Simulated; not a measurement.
# Ni2F6NaMo, a composed functional: a self-consistent calculation at fixed positions

Program: an electronic-structure code (development build), plane waves with its own PAW datasets. The cell is a known structure type with other elements put in, at an estimated volume. It was generated, and needn't be a real material.

## Input

Lengths are in Å, energies in eV and positions fractional. Keys for the starting density, mixing and convergence are left out.

```yaml
crystal:
  lattice:
    - [0.0, 3.952308, 3.952308]
    - [3.952308, 0.0, 3.952308]
    - [3.952308, 3.952308, 0.0]
  atoms:
    - { symbol: Ni, position: [0.25, 0.25, 0.25] }
    - { symbol: Ni, position: [0.75, 0.75, 0.75] }
    - { symbol: F, position: [0.765, 0.235, 0.235] }
    - { symbol: F, position: [0.235, 0.765, 0.235] }
    - { symbol: F, position: [0.235, 0.765, 0.765] }
    - { symbol: F, position: [0.765, 0.235, 0.765] }
    - { symbol: F, position: [0.235, 0.235, 0.765] }
    - { symbol: F, position: [0.765, 0.765, 0.235] }
    - { symbol: Na, position: [0.5, 0.5, 0.5] }
    - { symbol: Mo, position: [0.0, 0.0, 0.0] }
kpoints:
  mp_grid: { grid: [4, 4, 4], shift: [0.0, 0.0, 0.0] }
magnetization:
  spin_polarized: false
scf:
  occupations: { method: methfessel_paxton, width: 0.1374 }
  lower_state_search: "off"
hamiltonian:
  pseudopotentials: { kind: paw }
  xc: { exchange: rpw86, correlation: lyp }
basis:
  ecutwfc: 420
```

## Result

- Free energy: -23120.4086 eV per cell, -2312.0409 eV per atom (its zero depends on the PAW datasets)
- Energy extrapolated to zero smearing: -23120.4299 eV per cell
- Valence electrons: 101
- k-points at the start of the run: 8
- Spin: not polarised

Electrons near each atom are the smooth valence density's integral over a sphere (radii in Å: Ni 1.38, F 0.96, Na 1.40, Mo 1.40). The spheres may overlap, only waves up to 11 Å⁻¹ are summed, and the values aren't ionic charges.

| Atom | Electrons |
|---|---|
| Ni 1 | 16.90 |
| Ni 2 | 16.90 |
| F 3 | 6.78 |
| F 4 | 6.78 |
| F 5 | 6.78 |
| F 6 | 6.78 |
| F 7 | 6.78 |
| F 8 | 6.78 |
| Na 9 | 8.94 |
| Mo 10 | 14.19 |

Long-wave Fourier components of the smooth valence density, as its integral over the cell times exp(-iG·r), in electrons:

| h k l | d, Å | Re | Im |
|---|---|---|---|
| 0 1 0 | 4.564 | 6.09 | 0.00 |
| 1 0 0 | 4.564 | 6.09 | 0.00 |
| 1 1 1 | 4.564 | 6.09 | 0.00 |
| 0 0 1 | 4.564 | 6.09 | 0.00 |
| 0 1 1 | 3.952 | -1.13 | 0.00 |
| 1 0 1 | 3.952 | -1.13 | 0.00 |
| 1 1 0 | 3.952 | -1.13 | 0.00 |
| 1 1 2 | 2.795 | 29.8 | 0.00 |
| 1 2 1 | 2.795 | 29.8 | 0.00 |
| 1 -1 0 | 2.795 | 29.8 | 0.00 |
| 2 1 1 | 2.795 | 29.8 | 0.00 |
| 0 1 -1 | 2.795 | 29.8 | 0.00 |
| 1 0 -1 | 2.795 | 29.8 | 0.00 |
| 0 1 2 | 2.383 | -1.00 | 0.00 |

This state isn't known to be the ground state.
